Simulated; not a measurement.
# Ni5W2Si4, r2SCAN: a self-consistent calculation at fixed positions

Program: an electronic-structure code (development build), plane waves with its own PAW datasets. The cell is a known structure type with other elements put in, at an estimated volume. It was generated, and needn't be a real material.

## Input

Lengths are in Å, energies in eV and positions fractional. Keys for the starting density, mixing and convergence are left out.

```yaml
crystal:
  lattice:
    - [0.0, 5.12446, 0.0]
    - [4.917853, -2.56223, 0.0]
    - [0.950292, 2.56223, -5.524061]
  atoms:
    - { symbol: Ni, position: [0.5, 0.5, 0.5] }
    - { symbol: W, position: [0.0772, 0.8031, 0.6487] }
    - { symbol: W, position: [0.9228, 0.1969, 0.3513] }
    - { symbol: Ni, position: [0.4546, 0.2779, 0.8707] }
    - { symbol: Ni, position: [0.0474, 0.7221, 0.1293] }
    - { symbol: Ni, position: [0.5454, 0.7221, 0.1293] }
    - { symbol: Ni, position: [0.9526, 0.2779, 0.8707] }
    - { symbol: Si, position: [0.459, 0.057, 0.139] }
    - { symbol: Si, position: [0.541, 0.943, 0.861] }
    - { symbol: Si, position: [0.381, 0.603, 0.841] }
    - { symbol: Si, position: [0.619, 0.397, 0.159] }
kpoints:
  mp_grid: { grid: [5, 4, 3], shift: [0.5, 0.5, 0.5] }
magnetization:
  spin_polarized: false
scf:
  occupations: { method: fermi_dirac, width: 0.0154 }
  lower_state_search: "off"
hamiltonian:
  pseudopotentials: { kind: paw }
  xc: r2scan
basis:
  ecutwfc: 500
```

## Result

- Free energy: -52556.9102 eV per cell, -4777.9009 eV per atom (its zero depends on the PAW datasets)
- Energy extrapolated to zero smearing: -52556.9083 eV per cell
- Valence electrons: 134
- k-points at the start of the run: 30
- Spin: not polarised

Electrons near each atom are the smooth valence density's integral over a sphere (radii in Å: Ni 1.38, W 1.40, Si 1.40). The spheres may overlap, only waves up to 11 Å⁻¹ are summed, and the values aren't ionic charges.

| Atom | Electrons |
|---|---|
| Ni 1 | 18.15 |
| W 2 | 11.89 |
| W 3 | 11.89 |
| Ni 4 | 18.65 |
| Ni 5 | 18.65 |
| Ni 6 | 18.65 |
| Ni 7 | 18.65 |
| Si 8 | 5.97 |
| Si 9 | 5.97 |
| Si 10 | 5.56 |
| Si 11 | 5.56 |

Long-wave Fourier components of the smooth valence density, as its integral over the cell times exp(-iG·r), in electrons:

| h k l | d, Å | Re | Im |
|---|---|---|---|
| 0 0 1 | 5.524 | 22.0 | 0.00 |
| 0 1 0 | 4.847 | -19.6 | 0.00 |
| 1 0 1 | 4.313 | 9.35 | 0.00 |
| 1 -1 0 | 4.313 | 9.35 | 0.00 |
| 1 0 0 | 4.080 | -5.63 | 0.00 |
| 1 -1 1 | 4.080 | -5.63 | 0.00 |
| 0 1 1 | 3.994 | 31.1 | 0.00 |
| 0 1 -1 | 3.371 | -21.3 | 0.00 |
| 1 0 2 | 2.975 | -22.2 | 0.00 |
| 1 -1 -1 | 2.975 | -22.2 | 0.00 |
| 0 0 2 | 2.762 | 5.61 | 0.00 |
| 1 0 -1 | 2.753 | -1.08 | 0.00 |
| 1 -1 2 | 2.753 | -1.08 | 0.00 |
| 1 1 1 | 2.747 | -25.6 | 0.00 |

This state isn't known to be the ground state.
